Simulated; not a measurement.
# ZrTe4Ag2F2, PBE: a self-consistent calculation at fixed positions

Program: an electronic-structure code (development build), plane waves with its own PAW datasets. The cell is a known structure type with other elements put in, then strained and with its atoms displaced. It was generated, and needn't be a real material.

## Input

Lengths are in Å, energies in eV and positions fractional. Keys for the starting density, mixing and convergence are left out.

```yaml
crystal:
  lattice:
    - [6.21504, -0.035343, 0.066447]
    - [3.148695, -6.986768, 0.033317]
    - [-0.066549, 8.0e-05, -5.994188]
  atoms:
    - { symbol: Zr, position: [0.987269, 0.013507, 0.998752] }
    - { symbol: Te, position: [0.121667, 0.234963, 0.234399] }
    - { symbol: Te, position: [0.843788, 0.794087, 0.242317] }
    - { symbol: Te, position: [0.361544, 0.775449, 0.737556] }
    - { symbol: Te, position: [0.629095, 0.216887, 0.780517] }
    - { symbol: Ag, position: [0.984458, 0.003143, 0.498387] }
    - { symbol: Ag, position: [0.477728, 0.014472, 0.013526] }
    - { symbol: F, position: [0.499266, 0.500522, 0.251278] }
    - { symbol: F, position: [0.007583, 0.497738, 0.735447] }
kpoints:
  mp_grid: { grid: [3, 3, 3], shift: [0.0, 0.0, 0.0] }
magnetization:
  spin_polarized: false
scf:
  occupations: { method: fermi_dirac }
  lower_state_search: "off"
hamiltonian:
  pseudopotentials: { kind: paw }
  xc: pbe
basis:
  ecutwfc: 420
```

## Result

- Free energy: -48897.3607 eV per cell, -5433.0401 eV per atom (its zero depends on the PAW datasets)
- Energy extrapolated to zero smearing: -48897.2113 eV per cell
- Valence electrons: 128
- k-points at the start of the run: 14
- Spin: not polarised

Electrons near each atom are the smooth valence density's integral over a sphere (radii in Å: Zr 1.40, Te 1.40, Ag 1.40, F 0.96). The spheres may overlap, only waves up to 11 Å⁻¹ are summed, and the values aren't ionic charges.

| Atom | Electrons |
|---|---|
| Zr 1 | 10.44 |
| Te 2 | 14.15 |
| Te 3 | 14.15 |
| Te 4 | 14.02 |
| Te 5 | 14.23 |
| Ag 6 | 18.22 |
| Ag 7 | 18.33 |
| F 8 | 6.52 |
| F 9 | 6.52 |

Long-wave Fourier components of the smooth valence density, as its integral over the cell times exp(-iG·r), in electrons:

| h k l | d, Å | Re | Im |
|---|---|---|---|
| 0 1 0 | 6.969 | 41.5 | -3.24 |
| 0 0 1 | 5.993 | 12.5 | -1.77 |
| 1 1 0 | 5.700 | 8.87 | 1.27 |
| 1 0 0 | 5.651 | 8.82 | 1.07 |
| 0 1 1 | 4.544 | 9.04 | -7.15 |
| 0 1 -1 | 4.543 | 10.3 | -4.23 |
| 1 1 -1 | 4.172 | -20.7 | -17.4 |
| 1 0 -1 | 4.153 | -24.5 | 15.6 |
| 1 1 1 | 4.090 | -22.8 | 17.3 |
| 1 0 1 | 4.071 | -19.7 | -17.1 |
| 1 2 0 | 3.742 | 7.78 | 3.60 |
| 1 -1 0 | 3.700 | 7.64 | 3.74 |
| 0 2 0 | 3.484 | 7.49 | -1.51 |
| 1 2 -1 | 3.193 | -20.6 | -48.7 |

This state isn't known to be the ground state.
